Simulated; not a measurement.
# Sn8Rh2Li2, PBE: a self-consistent calculation at fixed positions

Program: an electronic-structure code (development build), plane waves with its own PAW datasets. The cell is a known structure type with other elements put in, then strained and with its atoms displaced. It was generated, and needn't be a real material.

## Input

Lengths are in Å, energies in eV and positions fractional. Keys for the starting density, mixing and convergence are left out.

```yaml
crystal:
  lattice:
    - [-0.086109, 6.919196, 0.081862]
    - [6.401294, -0.086109, -0.030054]
    - [3.182924, 3.347545, -5.549811]
  atoms:
    - { symbol: Sn, position: [0.719578, 0.51587, 0.27523] }
    - { symbol: Sn, position: [0.514692, 0.005454, 0.264989] }
    - { symbol: Sn, position: [0.018325, 0.222726, 0.241267] }
    - { symbol: Sn, position: [0.193833, 0.712414, 0.275174] }
    - { symbol: Sn, position: [0.797496, 0.312816, 0.716907] }
    - { symbol: Sn, position: [0.974542, 0.77737, 0.736664] }
    - { symbol: Sn, position: [0.474425, 0.97078, 0.711367] }
    - { symbol: Sn, position: [0.282632, 0.49161, 0.727016] }
    - { symbol: Rh, position: [0.244367, 0.253197, 0.515555] }
    - { symbol: Rh, position: [0.725874, 0.752798, 0.515351] }
    - { symbol: Li, position: [0.992459, 0.996425, 0.995943] }
    - { symbol: Li, position: [0.500467, 0.517822, 0.010806] }
kpoints:
  mp_grid: { grid: [3, 3, 3], shift: [0.5, 0.0, 0.5] }
magnetization:
  spin_polarized: false
scf:
  occupations: { method: fermi_dirac }
  lower_state_search: "off"
hamiltonian:
  pseudopotentials: { kind: paw }
  xc: pbe
basis:
  ecutwfc: 420
```

## Result

- Free energy: -61411.9578 eV per cell, -5117.6631 eV per atom (its zero depends on the PAW datasets)
- Energy extrapolated to zero smearing: -61411.8914 eV per cell
- Valence electrons: 152
- k-points at the start of the run: 14
- Spin: not polarised

Electrons near each atom are the smooth valence density's integral over a sphere (radii in Å: Sn 1.40, Rh 1.40, Li 1.40). The spheres may overlap, only waves up to 11 Å⁻¹ are summed, and the values aren't ionic charges.

| Atom | Electrons |
|---|---|
| Sn 1 | 12.31 |
| Sn 2 | 12.28 |
| Sn 3 | 12.28 |
| Sn 4 | 12.30 |
| Sn 5 | 12.28 |
| Sn 6 | 12.29 |
| Sn 7 | 12.33 |
| Sn 8 | 12.37 |
| Rh 9 | 16.25 |
| Rh 10 | 16.38 |
| Li 11 | 2.89 |
| Li 12 | 2.83 |

Long-wave Fourier components of the smooth valence density, as its integral over the cell times exp(-iG·r), in electrons:

| h k l | d, Å | Re | Im |
|---|---|---|---|
| 1 0 0 | 5.941 | 1.15 | -0.09 |
| 1 0 1 | 5.815 | 5.27 | -0.76 |
| 0 0 1 | 5.574 | -36.4 | 2.38 |
| 0 1 1 | 5.571 | -0.84 | -3.35 |
| 0 1 0 | 5.529 | -3.36 | 3.14 |
| 1 -1 0 | 4.758 | 1.55 | 2.27 |
| 1 1 1 | 4.638 | 7.12 | -0.71 |
| 1 -1 -1 | 3.661 | -14.5 | -3.61 |
| 1 1 0 | 3.583 | -20.5 | -4.72 |
| 1 -1 1 | 3.579 | -14.6 | 1.80 |
| 1 1 2 | 3.548 | -19.6 | 6.49 |
| 2 0 1 | 3.458 | 2.62 | 0.02 |
| 1 0 -1 | 3.307 | 3.07 | 0.06 |
| 1 0 2 | 3.241 | -4.09 | 0.79 |

This state isn't known to be the ground state.
